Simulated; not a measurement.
# Cr2Cl4, HSE06: a self-consistent calculation at fixed positions

Program: an electronic-structure code (development build), plane waves with its own PAW datasets. The cell is strained, with displaced atoms. It was generated, and needn't be a real material.

## Input

Lengths are in Å, energies in eV and positions fractional. Keys for the starting density, mixing and convergence are left out.

```yaml
crystal:
  lattice:
    - [6.886583, 0.054766, -0.033676]
    - [0.049273, 5.896531, -0.019419]
    - [-0.0177, -0.011344, 3.460265]
  atoms:
    - { symbol: Cr, position: [0.015715, 0.000515, 0.024137], spin: 3.0 }
    - { symbol: Cr, position: [0.496397, 0.49818, 0.461261], spin: -3.0 }
    - { symbol: Cl, position: [0.384454, 0.220975, 0.97663], spin: 0.0 }
    - { symbol: Cl, position: [0.616504, 0.732308, 0.980052], spin: 0.0 }
    - { symbol: Cl, position: [0.866393, 0.252444, 0.52777], spin: 0.0 }
    - { symbol: Cl, position: [0.093793, 0.795869, 0.497], spin: 0.0 }
kpoints:
  mp_grid: { grid: [2, 2, 3], shift: [0, 0, 0] }
magnetization:
  spin_polarized: true
scf:
  occupations: { method: fermi_dirac, width: 0.0302 }
hamiltonian:
  pseudopotentials: { kind: paw }
  xc: hse06
basis:
  ecutwfc: 420
```

## Result

The hybrid ran on the mesh above. Its free energy and density were then corrected to a 3×3×5 mesh, by adding the change that a PBE run showed between the two meshes.

- Free energy: -11081.6265 eV per cell, -1846.9377 eV per atom (its zero depends on the PAW datasets)
- Valence electrons: 56
- k-points at the start of the run: 8
- Spin: collinear
- Total spin moment of the cell: about 0.0 μB

Electrons near each atom are the smooth valence density's integral over a sphere (radii in Å: Cr 1.40, Cl 1.28). The spheres may overlap, only waves up to 11 Å⁻¹ are summed, and the values aren't ionic charges. The spin moments are the program's own, from other spheres that don't overlap.

| Atom | Electrons | Spin moment, μB |
|---|---|---|
| Cr 1 | 13.33 | 3.16 |
| Cr 2 | 12.92 | -3.42 |
| Cl 3 | 6.25 | 0.04 |
| Cl 4 | 6.30 | 0.02 |
| Cl 5 | 6.26 | -0.03 |
| Cl 6 | 6.46 | 0.00 |

Long-wave Fourier components of the smooth valence density, as the integral over the cell of the density times exp(-iG·r), in electrons:

| h k l | d, Å | Re | Im |
|---|---|---|---|
| 1 0 0 | 6.886 | 0.00 | -0.30 |
| 0 1 0 | 5.896 | 2.02 | -0.43 |
| 1 1 0 | 4.515 | 23.2 | -2.04 |
| 1 -1 0 | 4.443 | 23.5 | -3.46 |
| 0 0 1 | 3.460 | 0.18 | -2.20 |
| 2 0 0 | 3.443 | 22.1 | -1.23 |
| 1 0 -1 | 3.104 | 8.30 | -1.84 |
| 1 0 1 | 3.079 | 7.00 | -0.86 |
| 2 1 0 | 2.994 | 13.7 | -0.68 |
| 0 1 -1 | 2.993 | 16.8 | -0.64 |
| 0 1 1 | 2.976 | 18.2 | 1.05 |
| 2 -1 0 | 2.952 | -12.9 | -3.73 |
| 0 2 0 | 2.948 | 5.72 | 0.17 |
| 1 1 -1 | 2.762 | -9.07 | 2.00 |

This state isn't known to be the ground state. The atoms' spin moments are those before the correction to the finer mesh.
